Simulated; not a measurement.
# Ni6Ba5B2, r2SCAN: a self-consistent calculation at fixed positions

Program: an electronic-structure code (development build), plane waves with its own PAW datasets. The cell is a known structure type with other elements put in, at an estimated volume. It was generated, and needn't be a real material.

## Input

Lengths are in Å, energies in eV and positions fractional. Keys for the starting density, mixing and convergence are left out.

```yaml
crystal:
  lattice:
    - [6.961742, 0.0, 0.0]
    - [-3.480871, 6.029048, 0.0]
    - [0.0, 0.0, 5.907608]
  atoms:
    - { symbol: Ni, position: [0.2551, 0.0, 0.2545] }
    - { symbol: Ni, position: [0.7449, 0.7449, 0.7455] }
    - { symbol: Ni, position: [0.0, 0.2551, 0.2545] }
    - { symbol: Ni, position: [0.2551, 0.0, 0.7455] }
    - { symbol: Ni, position: [0.7449, 0.7449, 0.2545] }
    - { symbol: Ni, position: [0.0, 0.2551, 0.7455] }
    - { symbol: Ba, position: [0.3333, 0.6667, 0.5] }
    - { symbol: Ba, position: [0.6667, 0.3333, 0.5] }
    - { symbol: Ba, position: [0.0, 0.5968, 0.0] }
    - { symbol: Ba, position: [0.5968, 0.0, 0.0] }
    - { symbol: Ba, position: [0.4032, 0.4032, 0.0] }
    - { symbol: B, position: [0.0, 0.0, 0.0] }
    - { symbol: B, position: [0.0, 0.0, 0.5] }
kpoints:
  mp_grid: { grid: [3, 3, 3], shift: [0.0, 0.0, 0.5] }
magnetization:
  spin_polarized: false
scf:
  occupations: { method: fermi_dirac }
  lower_state_search: "off"
hamiltonian:
  pseudopotentials: { kind: paw }
  xc: r2scan
basis:
  ecutwfc: 500
```

## Result

- Free energy: -65200.1770 eV per cell, -5015.3982 eV per atom (its zero depends on the PAW datasets)
- Energy extrapolated to zero smearing: -65200.0320 eV per cell
- Valence electrons: 164
- k-points at the start of the run: 8
- Spin: not polarised

Electrons near each atom are the smooth valence density's integral over a sphere (radii in Å: Ni 1.38, Ba 1.40, B 1.15). The spheres may overlap, only waves up to 11 Å⁻¹ are summed, and the values aren't ionic charges.

| Atom | Electrons |
|---|---|
| Ni 1 | 17.66 |
| Ni 2 | 17.66 |
| Ni 3 | 17.66 |
| Ni 4 | 17.66 |
| Ni 5 | 17.66 |
| Ni 6 | 17.66 |
| Ba 7 | 7.51 |
| Ba 8 | 7.51 |
| Ba 9 | 7.62 |
| Ba 10 | 7.62 |
| Ba 11 | 7.62 |
| B 12 | 2.61 |
| B 13 | 2.46 |

Long-wave Fourier components of the smooth valence density, as its integral over the cell times exp(-iG·r), in electrons:

| h k l | d, Å | Re | Im |
|---|---|---|---|
| 1 0 0 | 6.029 | 24.2 | 0.00 |
| 0 1 0 | 6.029 | 24.2 | 0.00 |
| 1 -1 0 | 6.029 | 24.2 | 0.00 |
| 0 0 1 | 5.908 | 4.51 | 0.00 |
| 0 1 1 | 4.220 | 1.26 | 0.00 |
| 0 1 -1 | 4.220 | 1.26 | 0.00 |
| 1 0 1 | 4.220 | 1.26 | 0.00 |
| 1 0 -1 | 4.220 | 1.26 | 0.00 |
| 1 -1 1 | 4.220 | 1.26 | 0.00 |
| 1 -1 -1 | 4.220 | 1.26 | 0.00 |
| 1 1 0 | 3.481 | -25.0 | -51.4 |
| 2 -1 0 | 3.481 | -25.0 | 51.4 |
| 1 -2 0 | 3.481 | -25.0 | -51.4 |
| 2 0 0 | 3.014 | -22.2 | 0.00 |

This state isn't known to be the ground state.
